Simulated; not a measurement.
# Tl2Nd2, PBE +U: a self-consistent calculation at fixed positions

Program: an electronic-structure code (development build), plane waves with its own PAW datasets. The cell matches entry 1523864 of the Crystallography Open Database, at 0.996 times its volume per atom.

## Input

Lengths are in Å, energies in eV and positions fractional. Keys for the starting density, mixing and convergence are left out.

```yaml
crystal:
  lattice:
    - [3.84343814, 0.0, 3.84343814]
    - [0.0, 3.84343814, 0.0]
    - [3.84343814, 0.0, -3.84343814]
  atoms:
    - { symbol: Tl, position: [0.0, 0.5, 0.5], spin: 0.0 }
    - { symbol: Tl, position: [0.5, 0.5, 0.0], spin: 0.0 }
    - { symbol: Nd, position: [0.0, 0.0, 0.0], spin: 3.0 }
    - { symbol: Nd, position: [0.5, 0.0, 0.5], spin: -3.0 }
kpoints:
  mp_grid: { grid: [4, 5, 4], shift: [0.5, 0.5, 0.5] }
magnetization:
  spin_polarized: true
scf:
  occupations: { method: fermi_dirac }
hamiltonian:
  pseudopotentials: { kind: paw }
  xc: pbe
  hubbard:
    projectors: all-electron-ortho-atomic
    sites: [{ species: Nd, l: f, u_eff: 7.07 }]
basis:
  ecutwfc: 420
```

## Result

- Free energy: -37550.3010 eV per cell, -9387.5753 eV per atom (its zero depends on the PAW datasets)
- Energy extrapolated to zero smearing: -37550.2625 eV per cell
- Valence electrons: 54
- k-points at the start of the run: 40 (the crystal's symmetry wasn't imposed)
- Spin: collinear
- Total spin moment of the cell: about 0.0 μB

Electrons near each atom are the smooth valence density's integral over a sphere (radii in Å: Tl 1.40, Nd 1.40). The spheres may overlap, only waves up to 11 Å⁻¹ are summed, and the values aren't ionic charges. The spin moments are the program's own, from other spheres that don't overlap.

| Atom | Electrons | Spin moment, μB |
|---|---|---|
| Tl 1 | 11.41 | 0.00 |
| Tl 2 | 11.41 | 0.00 |
| Nd 3 | 11.47 | 3.15 |
| Nd 4 | 11.47 | -3.15 |

Long-wave Fourier components of the smooth valence density, as its integral over the cell times exp(-iG·r), in electrons:

| h k l | d, Å | Re | Im |
|---|---|---|---|
| 0 1 0 | 3.843 | -0.54 | 0.00 |
| 1 0 1 | 3.843 | -0.54 | 0.00 |
| 1 0 -1 | 3.843 | -0.54 | 0.00 |
| 0 0 2 | 2.718 | 23.5 | 0.00 |
| 1 1 1 | 2.718 | 23.5 | 0.00 |
| 1 1 -1 | 2.718 | 23.5 | 0.00 |
| 1 -1 1 | 2.718 | 23.5 | 0.00 |
| 1 -1 -1 | 2.718 | 23.5 | 0.00 |
| 2 0 0 | 2.718 | 23.5 | 0.00 |
| 0 1 2 | 2.219 | -0.96 | 0.00 |
| 0 1 -2 | 2.219 | -0.98 | 0.00 |
| 2 1 0 | 2.219 | -0.97 | 0.00 |
| 2 -1 0 | 2.219 | -0.97 | 0.00 |
| 0 2 0 | 1.922 | 12.7 | 0.00 |

This state isn't known to be the ground state. An open f shell has many self-consistent states, and a run often ends in a higher one.
